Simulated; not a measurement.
# Co4Sc12C15, BLYP: a self-consistent calculation at fixed positions

Program: an electronic-structure code (development build), plane waves with its own PAW datasets. The cell is a crystal's, with a point defect. It was generated, and needn't be a real material.

## Input

Lengths are in Å, energies in eV and positions fractional. Keys for the starting density, mixing and convergence are left out.

```yaml
crystal:
  lattice:
    - [0.001781, 8.770719, -0.001022]
    - [6.808357, 0.001382, -0.000314]
    - [1.702812, 2.193726, -6.012224]
  atoms:
    - { symbol: Co, position: [1.5e-05, 0.246422, 0.000956] }
    - { symbol: Co, position: [0.00061, 0.745213, 0.003719] }
    - { symbol: Co, position: [0.501129, 0.250325, 0.996755] }
    - { symbol: Co, position: [0.500594, 0.750529, 0.000751] }
    - { symbol: Sc, position: [0.248713, 0.000886, 0.9948] }
    - { symbol: Sc, position: [0.250451, 0.498089, 0.000634] }
    - { symbol: Sc, position: [0.750102, 0.001168, 0.998938] }
    - { symbol: Sc, position: [0.751179, 0.500722, 0.994177] }
    - { symbol: Sc, position: [0.406093, 0.406024, 0.377323] }
    - { symbol: Sc, position: [0.409991, 0.902839, 0.374009] }
    - { symbol: Sc, position: [0.906872, 0.407493, 0.37832] }
    - { symbol: Sc, position: [0.907702, 0.904621, 0.375401] }
    - { symbol: Sc, position: [0.09044, 0.093922, 0.625708] }
    - { symbol: Sc, position: [0.092539, 0.595614, 0.627188] }
    - { symbol: Sc, position: [0.595933, 0.093557, 0.623289] }
    - { symbol: Sc, position: [0.596501, 0.589722, 0.624632] }
    - { symbol: C, position: [0.229849, 0.311518, 0.748671] }
    - { symbol: C, position: [0.234896, 0.813315, 0.74606] }
    - { symbol: C, position: [0.727151, 0.311861, 0.753484] }
    - { symbol: C, position: [0.729247, 0.812913, 0.748301] }
    - { symbol: C, position: [0.393767, 0.308609, 0.752735] }
    - { symbol: C, position: [0.394895, 0.813904, 0.749726] }
    - { symbol: C, position: [0.895208, 0.313328, 0.749693] }
    - { symbol: C, position: [0.895552, 0.814076, 0.75089] }
    - { symbol: C, position: [0.27326, 0.189508, 0.246098] }
    - { symbol: C, position: [0.769327, 0.184783, 0.249474] }
    - { symbol: C, position: [0.768898, 0.682586, 0.25214] }
    - { symbol: C, position: [0.107259, 0.1892, 0.244089] }
    - { symbol: C, position: [0.103569, 0.687616, 0.247041] }
    - { symbol: C, position: [0.604823, 0.183654, 0.249687] }
    - { symbol: C, position: [0.607133, 0.685801, 0.249806] }
kpoints:
  mp_grid: { grid: [3, 3, 3], shift: [0.0, 0.0, 0.5] }
magnetization:
  spin_polarized: false
scf:
  occupations: { method: fermi_dirac }
  lower_state_search: "off"
hamiltonian:
  pseudopotentials: { kind: paw }
  xc: blyp
total_charge: -1
basis:
  ecutwfc: 420
```

## Result

- Free energy: -50015.1101 eV per cell, -1613.3906 eV per atom (its zero depends on the PAW datasets)
- Energy extrapolated to zero smearing: -50014.8839 eV per cell
- Valence electrons: 261
- k-points at the start of the run: 14
- Spin: not polarised

Electrons near each atom are the smooth valence density's integral over a sphere (radii in Å: Co 1.39, Sc 1.40, C 1.06). The spheres may overlap, only waves up to 11 Å⁻¹ are summed, and the values aren't ionic charges.

| Atom | Electrons |
|---|---|
| Co 1 | 17.20 |
| Co 2 | 17.17 |
| Co 3 | 17.24 |
| Co 4 | 17.01 |
| Sc 5 | 9.95 |
| Sc 6 | 9.94 |
| Sc 7 | 9.99 |
| Sc 8 | 9.99 |
| Sc 9 | 9.81 |
| Sc 10 | 9.83 |
| Sc 11 | 9.88 |
| Sc 12 | 9.88 |
| Sc 13 | 9.86 |
| Sc 14 | 9.81 |
| Sc 15 | 9.89 |
| Sc 16 | 9.89 |
| C 17 | 4.16 |
| C 18 | 4.20 |
| C 19 | 4.16 |
| C 20 | 4.14 |
| C 21 | 4.17 |
| C 22 | 4.21 |
| C 23 | 4.14 |
| C 24 | 4.14 |
| C 25 | 4.13 |
| C 26 | 4.16 |
| C 27 | 4.19 |
| C 28 | 4.14 |
| C 29 | 3.71 |
| C 30 | 4.16 |
| C 31 | 4.19 |

Long-wave Fourier components of the smooth valence density, as its integral over the cell times exp(-iG·r), in electrons:

| h k l | d, Å | Re | Im |
|---|---|---|---|
| 1 0 0 | 8.239 | 0.68 | 4.38 |
| 0 1 0 | 6.551 | 1.12 | -3.43 |
| 0 0 1 | 6.012 | 47.3 | 4.19 |
| 1 0 1 | 5.918 | 3.24 | -1.37 |
| 1 -1 0 | 5.377 | 2.78 | -1.92 |
| 0 1 1 | 5.189 | -1.88 | -1.62 |
| 1 1 1 | 4.911 | -0.44 | 3.50 |
| 1 1 0 | 4.910 | -3.47 | -0.65 |
| 1 0 -1 | 4.217 | -2.77 | 0.21 |
| 2 0 1 | 4.120 | 31.3 | -4.46 |
| 2 0 0 | 4.120 | 36.3 | -1.47 |
| 1 -1 1 | 4.008 | -0.75 | -2.52 |
| 1 -1 -1 | 4.008 | 0.66 | 2.67 |
| 0 1 -1 | 3.928 | 1.88 | 0.68 |

This state isn't known to be the ground state.
